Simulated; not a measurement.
# Os2O4, PBE +U with spin-orbit coupling: a self-consistent calculation at fixed positions

Program: an electronic-structure code (development build), plane waves with its own PAW datasets. The cell is a known structure type with other elements put in, at an estimated volume. It was generated, and needn't be a real material.

## Input

Lengths are in Å, energies in eV and positions fractional. Keys for the starting density, mixing and convergence are left out.

```yaml
crystal:
  lattice:
    - [4.60560903, 0.0, 0.0]
    - [0.0, 4.60560903, 0.0]
    - [0.0, 0.0, 3.02750482]
  atoms:
    - { symbol: Os, position: [0.0, 0.0, 0.0] }
    - { symbol: Os, position: [0.5, 0.5, 0.5] }
    - { symbol: O, position: [0.304, 0.304, 0.0] }
    - { symbol: O, position: [0.696, 0.696, 0.0] }
    - { symbol: O, position: [0.804, 0.196, 0.5] }
    - { symbol: O, position: [0.196, 0.804, 0.5] }
kpoints:
  mp_grid: { grid: [4, 4, 6], shift: [0.0, 0.0, 0.5] }
magnetization:
  noncollinear: true
  spin_orbit: true
scf:
  occupations: { method: fermi_dirac, width: 0.018 }
hamiltonian:
  pseudopotentials: { kind: paw_fr }
  xc: pbe
  hubbard:
    projectors: all-electron-ortho-atomic
    sites: [{ species: Os, l: d, u_eff: 3.18 }]
basis:
  ecutwfc: 420
```

## Result

- Free energy: -25087.1917 eV per cell, -4181.1986 eV per atom (its zero depends on the PAW datasets)
- Energy extrapolated to zero smearing: -25087.1916 eV per cell
- Valence electrons: 56
- k-points at the start of the run: 18
- Spin: spinor wavefunctions, with every site's spin moment under 0.01 μB

Electrons near each atom are the smooth valence density's integral over a sphere (radii in Å: Os 1.40, O 0.95). The spheres may overlap, only waves up to 11 Å⁻¹ are summed, and the values aren't ionic charges.

| Atom | Electrons |
|---|---|
| Os 1 | 15.49 |
| Os 2 | 15.49 |
| O 3 | 5.82 |
| O 4 | 5.82 |
| O 5 | 5.82 |
| O 6 | 5.82 |

Eigenvalues of the Hubbard occupation matrices (spin and orbital together):

- Os 1 5d: 0.37 0.37 0.38 0.38 0.40 0.40 0.92 0.92 0.98 0.98
- Os 2 5d: 0.37 0.37 0.38 0.38 0.40 0.40 0.92 0.92 0.98 0.98

Long-wave Fourier components of the smooth valence density, as its integral over the cell times exp(-iG·r), in electrons:

| h k l | d, Å | Re | Im |
|---|---|---|---|
| 1 1 0 | 3.257 | 21.3 | 0.00 |
| 1 -1 0 | 3.257 | 21.3 | 0.00 |
| 0 1 1 | 2.530 | 9.57 | 0.00 |
| 0 1 -1 | 2.530 | 9.57 | 0.00 |
| 1 0 1 | 2.530 | 9.57 | 0.00 |
| 1 0 -1 | 2.530 | 9.57 | 0.00 |
| 0 2 0 | 2.303 | 2.02 | 0.00 |
| 2 0 0 | 2.303 | 2.02 | 0.00 |
| 1 1 1 | 2.217 | -12.1 | 0.00 |
| 1 1 -1 | 2.217 | -12.1 | 0.00 |
| 1 -1 1 | 2.217 | 12.1 | 0.00 |
| 1 -1 -1 | 2.217 | 12.1 | 0.00 |
| 1 2 0 | 2.060 | 7.49 | 0.00 |
| 1 -2 0 | 2.060 | -7.49 | 0.00 |

A later search on this cell and these settings reached a state 31 meV per atom lower, so the state above isn't the ground state.
